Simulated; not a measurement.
# Hf3SnF6, a composed functional: a self-consistent calculation at fixed positions

Program: an electronic-structure code (development build), plane waves with its own PAW datasets. The cell is a known structure type with other elements put in, at an estimated volume. It was generated, and needn't be a real material.

## Input

Lengths are in Å, energies in eV and positions fractional. Keys for the starting density, mixing and convergence are left out.

```yaml
crystal:
  lattice:
    - [0.0, 4.032091, 4.032091]
    - [4.032091, 0.0, 4.032091]
    - [4.032091, 4.032091, 0.0]
  atoms:
    - { symbol: Hf, position: [0.25, 0.25, 0.25] }
    - { symbol: Hf, position: [0.75, 0.75, 0.75] }
    - { symbol: Hf, position: [0.0, 0.0, 0.0] }
    - { symbol: Sn, position: [0.5, 0.5, 0.5] }
    - { symbol: F, position: [0.7098, 0.2902, 0.2902] }
    - { symbol: F, position: [0.2902, 0.7098, 0.2902] }
    - { symbol: F, position: [0.2902, 0.7098, 0.7098] }
    - { symbol: F, position: [0.7098, 0.2902, 0.7098] }
    - { symbol: F, position: [0.2902, 0.2902, 0.7098] }
    - { symbol: F, position: [0.7098, 0.7098, 0.2902] }
kpoints:
  mp_grid: { grid: [4, 4, 4], shift: [0.0, 0.0, 0.0] }
magnetization:
  spin_polarized: false
scf:
  occupations: { method: fermi_dirac }
  lower_state_search: "off"
hamiltonian:
  pseudopotentials: { kind: paw }
  xc: { exchange: slater, correlation: lda }
basis:
  ecutwfc: 420
```

## Result

- Free energy: -57054.7701 eV per cell, -5705.4770 eV per atom (its zero depends on the PAW datasets)
- Energy extrapolated to zero smearing: -57054.5922 eV per cell
- Valence electrons: 134
- k-points at the start of the run: 8
- Spin: not polarised

Electrons near each atom are the smooth valence density's integral over a sphere (radii in Å: Hf 1.40, Sn 1.40, F 0.96). The spheres may overlap, only waves up to 11 Å⁻¹ are summed, and the values aren't ionic charges.

| Atom | Electrons |
|---|---|
| Hf 1 | 23.80 |
| Hf 2 | 23.80 |
| Hf 3 | 23.94 |
| Sn 4 | 17.39 |
| F 5 | 6.95 |
| F 6 | 6.95 |
| F 7 | 6.95 |
| F 8 | 6.95 |
| F 9 | 6.95 |
| F 10 | 6.95 |

Long-wave Fourier components of the smooth valence density, as its integral over the cell times exp(-iG·r), in electrons:

| h k l | d, Å | Re | Im |
|---|---|---|---|
| 0 0 1 | 4.656 | 1.49 | 0.00 |
| 0 1 0 | 4.656 | 1.49 | 0.00 |
| 1 0 0 | 4.656 | 1.49 | 0.00 |
| 1 1 1 | 4.656 | 1.49 | 0.00 |
| 0 1 1 | 4.032 | 3.20 | 0.00 |
| 1 0 1 | 4.032 | 3.20 | 0.00 |
| 1 1 0 | 4.032 | 3.20 | 0.00 |
| 1 2 1 | 2.851 | 50.2 | 0.00 |
| 2 1 1 | 2.851 | 50.2 | 0.00 |
| 0 1 -1 | 2.851 | 50.2 | 0.00 |
| 1 0 -1 | 2.851 | 50.2 | 0.00 |
| 1 1 2 | 2.851 | 50.2 | 0.00 |
| 1 -1 0 | 2.851 | 50.2 | 0.00 |
| 0 1 2 | 2.431 | 9.76 | 0.00 |

This state isn't known to be the ground state.
